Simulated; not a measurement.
# Os4Tm2, r2SCAN: a self-consistent calculation at fixed positions

Program: an electronic-structure code (development build), plane waves with its own PAW datasets. The cell is a known structure type with other elements put in, then strained and with its atoms displaced. It was generated, and needn't be a real material.

## Input

Lengths are in Å, energies in eV and positions fractional. Keys for the starting density, mixing and convergence are left out.

```yaml
crystal:
  lattice:
    - [0.04688, 3.657992, 3.781837]
    - [3.827801, -0.029462, 3.858179]
    - [3.740719, 3.647251, 0.05762]
  atoms:
    - { symbol: Os, position: [0.634035, 0.628263, 0.614331] }
    - { symbol: Os, position: [0.142853, 0.621833, 0.630621] }
    - { symbol: Os, position: [0.618779, 0.619241, 0.143711] }
    - { symbol: Os, position: [0.621482, 0.124479, 0.619849] }
    - { symbol: Tm, position: [0.992192, 0.995306, 0.003949] }
    - { symbol: Tm, position: [0.251506, 0.253897, 0.24186] }
kpoints:
  mp_grid: { grid: [4, 4, 4], shift: [0.5, 0.5, 0.5] }
magnetization:
  spin_polarized: false
scf:
  occupations: { method: fermi_dirac }
  lower_state_search: standard
hamiltonian:
  pseudopotentials: { kind: paw }
  xc: r2scan
basis:
  ecutwfc: 500
```

## Result

- Free energy: -71435.4520 eV per cell, -11905.9087 eV per atom (its zero depends on the PAW datasets)
- Energy extrapolated to zero smearing: -71435.1183 eV per cell
- Valence electrons: 110
- k-points at the start of the run: 32
- Spin: not polarised

Electrons near each atom are the smooth valence density's integral over a sphere (radii in Å: Os 1.40, Tm 1.40). The spheres may overlap, only waves up to 11 Å⁻¹ are summed, and the values aren't ionic charges.

| Atom | Electrons |
|---|---|
| Os 1 | 15.12 |
| Os 2 | 15.13 |
| Os 3 | 15.15 |
| Os 4 | 15.09 |
| Tm 5 | 21.02 |
| Tm 6 | 21.04 |

Long-wave Fourier components of the smooth valence density, as its integral over the cell times exp(-iG·r), in electrons:

| h k l | d, Å | Re | Im |
|---|---|---|---|
| 0 1 0 | 4.390 | 0.93 | -1.40 |
| 1 1 1 | 4.343 | 0.56 | 3.66 |
| 1 0 0 | 4.275 | 0.51 | -1.77 |
| 0 0 1 | 4.258 | 1.12 | -3.68 |
| 1 1 0 | 3.789 | 0.67 | 2.03 |
| 0 1 1 | 3.759 | 0.85 | -0.41 |
| 1 0 1 | 3.667 | 3.18 | -0.48 |
| 1 2 1 | 2.717 | 29.4 | -0.05 |
| 0 1 -1 | 2.642 | 28.9 | -1.57 |
| 1 -1 0 | 2.639 | 29.0 | 1.16 |
| 2 1 1 | 2.629 | 29.0 | 4.60 |
| 1 0 -1 | 2.623 | 28.8 | -1.47 |
| 1 1 2 | 2.611 | 28.6 | 1.68 |
| 1 2 0 | 2.304 | 22.5 | 24.2 |

This state isn't known to be the ground state.
